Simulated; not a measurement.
# LaB2Co2, a composed functional: a self-consistent calculation at fixed positions

Program: an electronic-structure code (development build), plane waves with its own PAW datasets. The cell is a known structure type with other elements put in, at an estimated volume. It was generated, and needn't be a real material.

## Input

Lengths are in Å, energies in eV and positions fractional. Keys for the starting density, mixing and convergence are left out.

```yaml
crystal:
  lattice:
    - [0.0, 3.737577, 0.0]
    - [3.737577, 0.0, 0.0]
    - [1.868788, 1.868788, -4.688249]
  atoms:
    - { symbol: La, position: [0.0, 0.0, 0.0] }
    - { symbol: B, position: [0.38, 0.38, 0.24] }
    - { symbol: B, position: [0.62, 0.62, 0.76] }
    - { symbol: Co, position: [0.75, 0.25, 0.5] }
    - { symbol: Co, position: [0.25, 0.75, 0.5] }
kpoints:
  mp_grid: { grid: [3, 3, 2], shift: [0, 0, 0] }
magnetization:
  spin_polarized: false
scf:
  occupations: { method: cold, width: 0.0502 }
hamiltonian:
  pseudopotentials: { kind: paw }
  xc:
    exchange: pbe
    correlation: pbe
    exx: { coeff: 0.426, omega: 0.339 }
basis:
  ecutwfc: 420
```

## Result

The hybrid ran on the mesh above. Its free energy and density were then corrected to a 5×5×4 mesh, by adding the change that a PBE run showed between the two meshes.

- Free energy: -16813.9429 eV per cell, -3362.7886 eV per atom (its zero depends on the PAW datasets)
- Valence electrons: 51
- k-points at the start of the run: 8
- Spin: not polarised

Electrons near each atom are the smooth valence density's integral over a sphere (radii in Å: La 1.40, B 1.15, Co 1.39). The spheres may overlap, only waves up to 11 Å⁻¹ are summed, and the values aren't ionic charges.

| Atom | Electrons |
|---|---|
| La 1 | 8.32 |
| B 2 | 2.65 |
| B 3 | 2.65 |
| Co 4 | 17.08 |
| Co 5 | 17.08 |

Long-wave Fourier components of the smooth valence density, as its integral over the cell times exp(-iG·r), in electrons:

| h k l | d, Å | Re | Im |
|---|---|---|---|
| 0 0 1 | 4.688 | -22.7 | 0.00 |
| 0 1 0 | 3.472 | 2.61 | 0.00 |
| 0 1 1 | 3.472 | 2.61 | 0.00 |
| 1 0 0 | 3.472 | 2.61 | 0.00 |
| 1 0 1 | 3.472 | 2.61 | 0.00 |
| 1 1 1 | 2.643 | -18.3 | 0.00 |
| 1 -1 0 | 2.643 | -18.3 | 0.00 |
| 0 1 2 | 2.398 | 3.51 | 0.00 |
| 0 1 -1 | 2.398 | 3.49 | 0.00 |
| 1 0 2 | 2.398 | 3.51 | 0.00 |
| 1 0 -1 | 2.398 | 3.49 | 0.00 |
| 0 0 2 | 2.344 | 22.3 | 0.00 |
| 1 1 0 | 2.302 | 23.8 | 0.00 |
| 1 1 2 | 2.302 | 23.8 | 0.00 |

This state isn't known to be the ground state.
